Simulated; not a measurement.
# K2Bi2Au2, a composed functional: a self-consistent calculation at fixed positions

Program: an electronic-structure code (development build), plane waves with its own PAW datasets. The cell is a known structure type with other elements put in, at an estimated volume. It was generated, and needn't be a real material.

## Input

Lengths are in Å, energies in eV and positions fractional. Keys for the starting density, mixing and convergence are left out.

```yaml
crystal:
  lattice:
    - [3.353879, 4.186771, 0.0]
    - [3.353879, -4.186771, 0.0]
    - [0.0, 0.0, -6.891363]
  atoms:
    - { symbol: K, position: [0.3655, 0.6345, 0.75] }
    - { symbol: K, position: [0.6345, 0.3655, 0.25] }
    - { symbol: Bi, position: [0.7847, 0.2153, 0.75] }
    - { symbol: Bi, position: [0.2153, 0.7847, 0.25] }
    - { symbol: Au, position: [0.0, 0.0, 0.0] }
    - { symbol: Au, position: [0.0, 0.0, 0.5] }
kpoints:
  mp_grid: { grid: [2, 2, 2], shift: [0, 0, 0] }
magnetization:
  spin_polarized: false
scf:
  occupations: { method: fermi_dirac }
hamiltonian:
  pseudopotentials: { kind: paw }
  xc: { preset: r2scan0, exx: 0.387 }
basis:
  ecutwfc: 500
```

## Result

The hybrid ran on the mesh above. Its free energy and density were then corrected to a 4×4×3 mesh, by adding the change that an r2SCAN run showed between the two meshes.

- Free energy: -54217.1364 eV per cell, -9036.1894 eV per atom (its zero depends on the PAW datasets)
- Valence electrons: 86
- k-points at the start of the run: 6
- Spin: not polarised

Electrons near each atom are the smooth valence density's integral over a sphere (radii in Å: K 1.40, Bi 1.40, Au 1.40). The spheres may overlap, only waves up to 11 Å⁻¹ are summed, and the values aren't ionic charges.

| Atom | Electrons |
|---|---|
| K 1 | 7.84 |
| K 2 | 7.84 |
| Bi 3 | 13.12 |
| Bi 4 | 13.12 |
| Au 5 | 18.07 |
| Au 6 | 18.07 |

Long-wave Fourier components of the smooth valence density, as its integral over the cell times exp(-iG·r), in electrons:

| h k l | d, Å | Re | Im |
|---|---|---|---|
| 0 1 0 | 5.235 | 28.0 | 0.00 |
| 1 0 0 | 5.235 | 28.0 | 0.00 |
| 1 -1 0 | 4.187 | 8.85 | 0.00 |
| 0 1 1 | 4.169 | 11.1 | 0.00 |
| 0 1 -1 | 4.169 | -11.1 | 0.00 |
| 1 0 1 | 4.169 | -11.1 | 0.00 |
| 1 0 -1 | 4.169 | 11.1 | 0.00 |
| 1 -1 1 | 3.578 | -19.2 | 0.00 |
| 1 -1 -1 | 3.578 | 19.2 | 0.00 |
| 0 0 2 | 3.446 | -2.98 | 0.00 |
| 1 1 0 | 3.354 | 54.6 | 0.00 |
| 0 1 2 | 2.878 | 25.9 | 0.00 |
| 0 1 -2 | 2.878 | 25.9 | 0.00 |
| 1 0 2 | 2.878 | 25.9 | 0.00 |

This state isn't known to be the ground state.
